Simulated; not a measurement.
# ThSe, LDA: a self-consistent calculation at fixed positions

Program: an electronic-structure code (development build), plane waves with its own PAW datasets. The cell is a known structure type with other elements put in, at an estimated volume. It was generated, and needn't be a real material.

## Input

Lengths are in Å, energies in eV and positions fractional. Keys for the starting density, mixing and convergence are left out.

```yaml
crystal:
  lattice:
    - [3.709144, 0.0, 0.0]
    - [0.0, 3.709144, 0.0]
    - [0.0, 0.0, 3.709144]
  atoms:
    - { symbol: Th, position: [0.5, 0.5, 0.5] }
    - { symbol: Se, position: [0.0, 0.0, 0.0] }
kpoints:
  mp_grid: { grid: [5, 5, 5], shift: [0.0, 0.0, 0.0] }
magnetization:
  spin_polarized: false
scf:
  occupations: { method: tetrahedron }
  lower_state_search: "off"
hamiltonian:
  pseudopotentials: { kind: paw }
  xc: lda
basis:
  ecutwfc: 420
```

## Result

- Free energy: -18258.3749 eV per cell, -9129.1875 eV per atom (its zero depends on the PAW datasets)
- Valence electrons: 28
- k-points at the start of the run: 10
- Spin: not polarised

Electrons near each atom are the smooth valence density's integral over a sphere (radii in Å: Th 1.40, Se 1.40). The spheres may overlap, only waves up to 11 Å⁻¹ are summed, and the values aren't ionic charges.

| Atom | Electrons |
|---|---|
| Th 1 | 8.59 |
| Se 2 | 15.13 |

Long-wave Fourier components of the smooth valence density, as the integral over the cell of the density times exp(-iG·r), in electrons:

| h k l | d, Å | Re | Im |
|---|---|---|---|
| 0 0 1 | 3.709 | 6.77 | 0.00 |
| 0 1 0 | 3.709 | 6.77 | 0.00 |
| 1 0 0 | 3.709 | 6.77 | 0.00 |
| 0 1 1 | 2.623 | 12.6 | 0.00 |
| 0 1 -1 | 2.623 | 12.6 | 0.00 |
| 1 0 1 | 2.623 | 12.6 | 0.00 |
| 1 0 -1 | 2.623 | 12.6 | 0.00 |
| 1 1 0 | 2.623 | 12.6 | 0.00 |
| 1 -1 0 | 2.623 | 12.6 | 0.00 |
| 1 1 1 | 2.142 | 6.98 | 0.00 |
| 1 1 -1 | 2.142 | 6.98 | 0.00 |
| 1 -1 1 | 2.142 | 6.98 | 0.00 |
| 1 -1 -1 | 2.142 | 6.98 | 0.00 |
| 0 0 2 | 1.855 | 7.96 | 0.00 |

This state isn't known to be the ground state.
